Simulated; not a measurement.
# La4O5, PBEsol: a self-consistent calculation at fixed positions

Program: an electronic-structure code (development build), plane waves with its own PAW datasets. The system is an isolated atom, molecule or cluster in a periodic box.

## Input

Lengths are in Å, energies in eV and positions fractional. Keys for the starting density, mixing and convergence are left out.

```yaml
crystal:
  lattice:
    - [14.831084, 0.0, 0.0]
    - [0.0, 14.831084, 0.0]
    - [0.0, 0.0, 14.831084]
  atoms:
    - { symbol: La, position: [0.5, 0.369412082, 0.420264218] }
    - { symbol: O, position: [0.369412082, 0.369412082, 0.5] }
    - { symbol: O, position: [0.630587918, 0.369412082, 0.5] }
    - { symbol: La, position: [0.369412082, 0.5, 0.579735782] }
    - { symbol: La, position: [0.5, 0.630587918, 0.420264218] }
    - { symbol: O, position: [0.369412082, 0.630587918, 0.5] }
    - { symbol: O, position: [0.5, 0.5, 0.5] }
    - { symbol: La, position: [0.630587918, 0.5, 0.579735782] }
    - { symbol: O, position: [0.630587918, 0.630587918, 0.5] }
kpoints:
  mp_grid: { grid: [1, 1, 1], shift: [0.0, 0.0, 0.0] }
magnetization:
  spin_polarized: false
scf:
  occupations: { method: gaussian, width: 0.0325 }
  lower_state_search: "off"
hamiltonian:
  pseudopotentials: { kind: paw }
  xc: pbesol
basis:
  ecutwfc: 420
```

## Result

- Free energy: -27455.7711 eV per cell, -3050.6412 eV per atom (its zero depends on the PAW datasets)
- Energy extrapolated to zero smearing: -27455.7711 eV per cell
- Valence electrons: 74
- k-points at the start of the run: 1
- Spin: not polarised

Electrons near each atom are the smooth valence density's integral over a sphere (radii in Å: La 1.40, O 0.95). The spheres may overlap, only waves up to 11 Å⁻¹ are summed, and the values aren't ionic charges.

| Atom | Electrons |
|---|---|
| La 1 | 8.36 |
| O 2 | 5.57 |
| O 3 | 5.57 |
| La 4 | 8.36 |
| La 5 | 8.36 |
| O 6 | 5.57 |
| O 7 | 5.75 |
| La 8 | 8.36 |
| O 9 | 5.57 |

Long-wave Fourier components of the smooth valence density, as its integral over the cell times exp(-iG·r), in electrons:

| h k l | d, Å | Re | Im |
|---|---|---|---|
| 0 0 1 | 14.831 | -66.7 | 0.00 |
| 0 1 0 | 14.831 | -57.3 | 0.00 |
| 1 0 0 | 14.831 | -57.3 | 0.00 |
| 0 1 1 | 10.487 | 51.4 | -2.67 |
| 0 1 -1 | 10.487 | 51.4 | 2.67 |
| 1 0 1 | 10.487 | 51.4 | 2.67 |
| 1 0 -1 | 10.487 | 51.4 | -2.67 |
| 1 1 0 | 10.487 | 44.1 | 0.00 |
| 1 -1 0 | 10.487 | 44.1 | 0.00 |
| 1 1 1 | 8.563 | -39.5 | 0.00 |
| 1 1 -1 | 8.563 | -39.5 | 0.00 |
| 1 -1 1 | 8.563 | -39.5 | 0.00 |
| 1 -1 -1 | 8.563 | -39.5 | 0.00 |
| 0 0 2 | 7.415 | 49.5 | 0.00 |

This state isn't known to be the ground state.
